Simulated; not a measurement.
# Se2CrK, r2SCAN with spin-orbit coupling: a self-consistent calculation at fixed positions

Program: an electronic-structure code (development build), plane waves with its own PAW datasets. The cell is strained, with displaced atoms. It was generated, and needn't be a real material.

## Input

Lengths are in Å, energies in eV and positions fractional. Keys for the starting density, mixing and convergence are left out.

```yaml
crystal:
  lattice:
    - [0.000746, 3.826385, -0.052903]
    - [3.281184, -1.912547, 0.026462]
    - [-1.091932, 2.015857, -7.426334]
  atoms:
    - { symbol: Se, position: [0.768179, 0.672848, 0.157994] }
    - { symbol: Se, position: [0.237555, 0.290186, 0.794396] }
    - { symbol: Cr, position: [0.478986, 0.899623, 0.969487] }
    - { symbol: K, position: [0.002189, 0.525452, 0.512166] }
kpoints:
  mp_grid: { grid: [6, 6, 3], shift: [0.5, 0.5, 0.5] }
magnetization:
  noncollinear: true
  spin_orbit: true
scf:
  occupations: { method: fermi_dirac, width: 0.0529 }
hamiltonian:
  pseudopotentials: { kind: paw_fr }
  xc: r2scan
basis:
  ecutwfc: 500
```

## Result

- Free energy: -15875.0033 eV per cell, -3968.7508 eV per atom (its zero depends on the PAW datasets)
- Energy extrapolated to zero smearing: -15874.9705 eV per cell
- Valence electrons: 55
- k-points at the start of the run: 54
- Spin: spinor wavefunctions, with every site's spin moment under 0.01 μB

Electrons near each atom are the smooth valence density's integral over a sphere (radii in Å: Se 1.40, Cr 1.40, K 1.40). The spheres may overlap, only waves up to 11 Å⁻¹ are summed, and the values aren't ionic charges.

| Atom | Electrons |
|---|---|
| Se 1 | 15.08 |
| Se 2 | 15.27 |
| Cr 3 | 13.31 |
| K 4 | 7.89 |

Long-wave Fourier components of the smooth valence density, as its integral over the cell times exp(-iG·r), in electrons:

| h k l | d, Å | Re | Im |
|---|---|---|---|
| 0 0 1 | 7.398 | 17.1 | 4.90 |
| 0 0 2 | 3.699 | 0.05 | -1.75 |
| 1 -1 1 | 3.280 | -4.83 | 3.39 |
| 1 0 0 | 3.258 | -2.14 | -1.44 |
| 0 1 0 | 3.246 | -5.65 | 5.72 |
| 1 0 1 | 3.189 | 6.79 | 0.18 |
| 0 1 -1 | 3.147 | -8.54 | 4.47 |
| 1 -1 0 | 3.147 | 6.31 | 1.19 |
| 1 -1 2 | 2.869 | -33.2 | -2.13 |
| 0 1 1 | 2.825 | 24.8 | 9.31 |
| 1 0 -1 | 2.810 | -31.4 | 3.25 |
| 1 0 2 | 2.682 | 10.3 | -1.17 |
| 0 1 -2 | 2.639 | -5.32 | 3.91 |
| 1 -1 -1 | 2.621 | 12.6 | 2.09 |

A later search on this cell and these settings reached a state 554 meV per atom lower, so the state above isn't the ground state.
